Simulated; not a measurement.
# RbZnIr3O6, a composed functional: a self-consistent calculation at fixed positions

Program: an electronic-structure code (development build), plane waves with its own PAW datasets. The cell is disordered. It was generated, and needn't be a real material.

## Input

Lengths are in Å, energies in eV and positions fractional. Keys for the starting density, mixing and convergence are left out.

```yaml
crystal:
  lattice:
    - [5.123952, -0.686596, 0.281887]
    - [0.513887, 5.473389, 0.123941]
    - [-0.111954, 0.200428, 6.25214]
  atoms:
    - { symbol: Rb, position: [0.726089, 0.304057, 0.730139] }
    - { symbol: Zn, position: [0.155638, 0.897367, 0.073868] }
    - { symbol: Ir, position: [0.417605, 0.660512, 0.387728] }
    - { symbol: Ir, position: [0.925114, 0.830301, 0.469822] }
    - { symbol: Ir, position: [0.585425, 0.136995, 0.239989] }
    - { symbol: O, position: [0.302215, 0.721558, 0.783803] }
    - { symbol: O, position: [0.190201, 0.032164, 0.714046] }
    - { symbol: O, position: [0.064953, 0.283665, 0.195658] }
    - { symbol: O, position: [0.407535, 0.47934, 0.064585] }
    - { symbol: O, position: [0.213488, 0.266119, 0.917458] }
    - { symbol: O, position: [0.798169, 0.543257, 0.12358] }
kpoints:
  mp_grid: { grid: [4, 4, 3], shift: [0.5, 0.5, 0.5] }
magnetization:
  spin_polarized: false
scf:
  occupations: { method: fermi_dirac }
  lower_state_search: "off"
hamiltonian:
  pseudopotentials: { kind: paw }
  xc: { exchange: b88, correlation: pbe }
basis:
  ecutwfc: 420
```

## Result

- Free energy: -45918.7515 eV per cell, -4174.4320 eV per atom (its zero depends on the PAW datasets)
- Energy extrapolated to zero smearing: -45918.5541 eV per cell
- Valence electrons: 108
- k-points at the start of the run: 24
- Spin: not polarised

Electrons near each atom are the smooth valence density's integral over a sphere (radii in Å: Rb 1.40, Zn 1.40, Ir 1.40, O 0.95). The spheres may overlap, only waves up to 11 Å⁻¹ are summed, and the values aren't ionic charges.

| Atom | Electrons |
|---|---|
| Rb 1 | 7.52 |
| Zn 2 | 11.05 |
| Ir 3 | 15.48 |
| Ir 4 | 15.50 |
| Ir 5 | 15.44 |
| O 6 | 5.30 |
| O 7 | 5.34 |
| O 8 | 5.26 |
| O 9 | 5.34 |
| O 10 | 5.35 |
| O 11 | 5.28 |

Long-wave Fourier components of the smooth valence density, as its integral over the cell times exp(-iG·r), in electrons:

| h k l | d, Å | Re | Im |
|---|---|---|---|
| 0 0 1 | 6.244 | -0.43 | -22.5 |
| 0 1 0 | 5.487 | 6.75 | 7.89 |
| 1 0 0 | 5.170 | -3.39 | -10.6 |
| 0 1 1 | 4.237 | -1.28 | -18.6 |
| 1 0 1 | 4.052 | 6.87 | -2.95 |
| 0 1 -1 | 4.015 | -5.59 | -17.2 |
| 1 0 -1 | 3.917 | -5.73 | -21.0 |
| 1 -1 0 | 3.841 | 1.86 | -8.59 |
| 1 1 0 | 3.690 | 21.4 | 2.62 |
| 1 -1 -1 | 3.289 | -6.55 | -9.92 |
| 1 1 1 | 3.265 | 5.74 | -7.13 |
| 1 -1 1 | 3.254 | -0.20 | -4.63 |
| 0 0 2 | 3.122 | -4.28 | -1.78 |
| 1 1 -1 | 3.095 | -11.8 | -11.1 |

This state isn't known to be the ground state.
